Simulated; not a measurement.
# Br2H2Ca2, PBE: a self-consistent calculation at fixed positions

Program: an electronic-structure code (development build), plane waves with its own PAW datasets. The cell is a known structure type with other elements put in, then strained and with its atoms displaced. It was generated, and needn't be a real material.

## Input

Lengths are in Å, energies in eV and positions fractional. Keys for the starting density, mixing and convergence are left out.

```yaml
crystal:
  lattice:
    - [3.800195, -0.073679, -0.043593]
    - [-0.073679, 3.784656, -0.034187]
    - [-0.077535, -0.060805, 6.869872]
  atoms:
    - { symbol: Br, position: [0.250544, 0.289001, 0.640677] }
    - { symbol: Br, position: [0.707763, 0.779079, 0.380744] }
    - { symbol: H, position: [0.722959, 0.227599, 0.024036] }
    - { symbol: H, position: [0.259021, 0.744974, 0.986475] }
    - { symbol: Ca, position: [0.292131, 0.230612, 0.17978] }
    - { symbol: Ca, position: [0.71259, 0.764933, 0.799833] }
kpoints:
  mp_grid: { grid: [5, 5, 3], shift: [0.5, 0.5, 0.5] }
magnetization:
  spin_polarized: false
scf:
  occupations: { method: cold, width: 0.0783 }
  lower_state_search: "off"
hamiltonian:
  pseudopotentials: { kind: paw }
  xc: pbe
basis:
  ecutwfc: 420
```

## Result

- Free energy: -9238.6599 eV per cell, -1539.7767 eV per atom (its zero depends on the PAW datasets)
- Energy extrapolated to zero smearing: -9238.6599 eV per cell
- Valence electrons: 36
- k-points at the start of the run: 38
- Spin: not polarised

Electrons near each atom are the smooth valence density's integral over a sphere (radii in Å: Br 1.40, H 0.66, Ca 1.40). The spheres may overlap, only waves up to 11 Å⁻¹ are summed, and the values aren't ionic charges.

| Atom | Electrons |
|---|---|
| Br 1 | 6.24 |
| Br 2 | 6.23 |
| H 3 | 0.69 |
| H 4 | 0.68 |
| Ca 5 | 8.55 |
| Ca 6 | 8.56 |

Long-wave Fourier components of the smooth valence density, as its integral over the cell times exp(-iG·r), in electrons:

| h k l | d, Å | Re | Im |
|---|---|---|---|
| 0 0 1 | 6.868 | 0.23 | 0.88 |
| 1 0 0 | 3.797 | -4.63 | -0.09 |
| 0 1 0 | 3.782 | 1.30 | 0.10 |
| 0 0 2 | 3.434 | -7.80 | -1.21 |
| 1 0 -1 | 3.356 | 5.18 | -1.70 |
| 0 1 -1 | 3.339 | 7.23 | 0.17 |
| 1 0 1 | 3.291 | -6.45 | -0.23 |
| 0 1 1 | 3.287 | -5.88 | -2.29 |
| 1 -1 0 | 2.734 | 12.7 | 1.38 |
| 1 1 0 | 2.629 | -12.7 | 0.56 |
| 1 0 -2 | 2.577 | 11.7 | -0.13 |
| 0 1 -2 | 2.566 | 10.3 | -0.95 |
| 1 -1 -1 | 2.543 | 2.29 | -1.83 |
| 1 -1 1 | 2.537 | -3.54 | -0.54 |

This state isn't known to be the ground state.
